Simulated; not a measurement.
# LaSi2Co2, PBE: a self-consistent calculation at fixed positions

Program: an electronic-structure code (development build), plane waves with its own PAW datasets. The cell is strained, with displaced atoms. It was generated, and needn't be a real material.

## Input

Lengths are in Å, energies in eV and positions fractional. Keys for the starting density, mixing and convergence are left out.

```yaml
crystal:
  lattice:
    - [0.000966, 3.925932, -0.010477]
    - [3.897582, 0.000966, -0.011201]
    - [1.963325, 1.976591, -4.914945]
  atoms:
    - { symbol: La, position: [0.994424, 0.994498, 0.007141] }
    - { symbol: Si, position: [0.385173, 0.388003, 0.244862] }
    - { symbol: Si, position: [0.625017, 0.618198, 0.768096] }
    - { symbol: Co, position: [0.750904, 0.239433, 0.506928] }
    - { symbol: Co, position: [0.233786, 0.745269, 0.500584] }
kpoints:
  mp_grid: { grid: [5, 5, 4], shift: [0.5, 0.0, 0.5] }
magnetization:
  spin_polarized: false
scf:
  occupations: { method: fermi_dirac }
  lower_state_search: "off"
hamiltonian:
  pseudopotentials: { kind: paw }
  xc: pbe
basis:
  ecutwfc: 420
```

## Result

- Free energy: -17777.1563 eV per cell, -3555.4313 eV per atom (its zero depends on the PAW datasets)
- Energy extrapolated to zero smearing: -17777.1010 eV per cell
- Valence electrons: 53
- k-points at the start of the run: 50
- Spin: not polarised

Electrons near each atom are the smooth valence density's integral over a sphere (radii in Å: La 1.40, Si 1.40, Co 1.39). The spheres may overlap, only waves up to 11 Å⁻¹ are summed, and the values aren't ionic charges.

| Atom | Electrons |
|---|---|
| La 1 | 8.44 |
| Si 2 | 3.89 |
| Si 3 | 3.87 |
| Co 4 | 17.00 |
| Co 5 | 17.01 |

Long-wave Fourier components of the smooth valence density, as its integral over the cell times exp(-iG·r), in electrons:

| h k l | d, Å | Re | Im |
|---|---|---|---|
| 0 0 1 | 4.904 | -22.5 | 0.36 |
| 1 0 1 | 3.651 | 0.85 | 0.09 |
| 1 0 0 | 3.638 | 4.40 | 0.35 |
| 0 1 1 | 3.629 | 3.00 | 0.10 |
| 0 1 0 | 3.615 | 3.33 | 0.27 |
| 1 1 1 | 2.767 | -18.9 | -1.86 |
| 1 -1 0 | 2.765 | -19.0 | -0.02 |
| 1 0 2 | 2.519 | 5.67 | -0.24 |
| 0 1 2 | 2.512 | 3.03 | -0.23 |
| 1 0 -1 | 2.506 | 2.71 | 0.16 |
| 0 1 -1 | 2.498 | 2.54 | 0.16 |
| 0 0 2 | 2.452 | 23.8 | -1.20 |
| 1 1 2 | 2.418 | 24.6 | 1.03 |
| 1 -1 -1 | 2.409 | 24.6 | 0.63 |

This state isn't known to be the ground state.
